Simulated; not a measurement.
# Be2K2F8Bi, r2SCAN: a self-consistent calculation at fixed positions

Program: an electronic-structure code (development build), plane waves with its own PAW datasets. The cell is a known structure type with other elements put in, then strained and with its atoms displaced. It was generated, and needn't be a real material.

## Input

Lengths are in Å, energies in eV and positions fractional. Keys for the starting density, mixing and convergence are left out.

```yaml
crystal:
  lattice:
    - [5.502896, 0.023319, 0.004546]
    - [-2.731254, 4.750938, 0.002539]
    - [-2.739022, 1.582831, 6.870969]
  atoms:
    - { symbol: Be, position: [0.445269, 0.651694, 0.209453] }
    - { symbol: Be, position: [0.606684, 0.428251, 0.768466] }
    - { symbol: K, position: [0.243781, 0.792181, 0.645244] }
    - { symbol: K, position: [0.763654, 0.194354, 0.35716] }
    - { symbol: F, position: [0.350913, 0.669815, 0.998734] }
    - { symbol: F, position: [0.685255, 0.370895, 0.027289] }
    - { symbol: Bi, position: [0.965141, 0.982742, 0.011745] }
    - { symbol: F, position: [0.280466, 0.683602, 0.286953] }
    - { symbol: F, position: [0.270367, 0.218733, 0.292252] }
    - { symbol: F, position: [0.726965, 0.708186, 0.279592] }
    - { symbol: F, position: [0.737318, 0.225292, 0.710404] }
    - { symbol: F, position: [0.21971, 0.261327, 0.690428] }
    - { symbol: F, position: [0.739649, 0.760878, 0.705262] }
kpoints:
  mp_grid: { grid: [4, 4, 3], shift: [0.5, 0.5, 0.5] }
magnetization:
  spin_polarized: false
scf:
  occupations: { method: fermi_dirac, width: 0.0183 }
  lower_state_search: "off"
hamiltonian:
  pseudopotentials: { kind: paw }
  xc: r2scan
basis:
  ecutwfc: 500
```

## Result

- Free energy: -22173.6524 eV per cell, -1705.6656 eV per atom (its zero depends on the PAW datasets)
- Energy extrapolated to zero smearing: -22173.6499 eV per cell
- Valence electrons: 93
- k-points at the start of the run: 24
- Spin: not polarised

Electrons near each atom are the smooth valence density's integral over a sphere (radii in Å: Be 1.31, K 1.40, F 0.96, Bi 1.40). The spheres may overlap, only waves up to 11 Å⁻¹ are summed, and the values aren't ionic charges.

| Atom | Electrons |
|---|---|
| Be 1 | 7.93 |
| Be 2 | 3.25 |
| K 3 | 7.87 |
| K 4 | 7.90 |
| F 5 | 6.81 |
| F 6 | 6.72 |
| Bi 7 | 12.42 |
| F 8 | 6.86 |
| F 9 | 6.71 |
| F 10 | 6.87 |
| F 11 | 6.73 |
| F 12 | 6.71 |
| F 13 | 6.78 |

Long-wave Fourier components of the smooth valence density, as its integral over the cell times exp(-iG·r), in electrons:

| h k l | d, Å | Re | Im |
|---|---|---|---|
| 0 0 1 | 6.872 | 6.51 | -2.41 |
| 1 0 0 | 4.661 | 0.67 | 3.32 |
| 0 1 0 | 4.638 | 3.91 | 2.03 |
| 1 -1 -1 | 4.626 | 6.62 | 1.48 |
| 1 0 -1 | 4.334 | 5.29 | 1.04 |
| 0 1 1 | 4.327 | 2.73 | 6.77 |
| 1 -1 0 | 4.313 | 6.76 | 5.81 |
| 1 0 1 | 3.510 | 0.66 | 5.92 |
| 0 1 -1 | 3.494 | -2.10 | 0.13 |
| 1 -1 -2 | 3.491 | 0.19 | -0.10 |
| 0 0 2 | 3.436 | -13.7 | -5.54 |
| 0 1 2 | 3.120 | 6.89 | 0.20 |
| 1 0 -2 | 3.119 | 8.34 | 2.69 |
| 1 -1 1 | 3.114 | 7.26 | -2.03 |

This state isn't known to be the ground state.
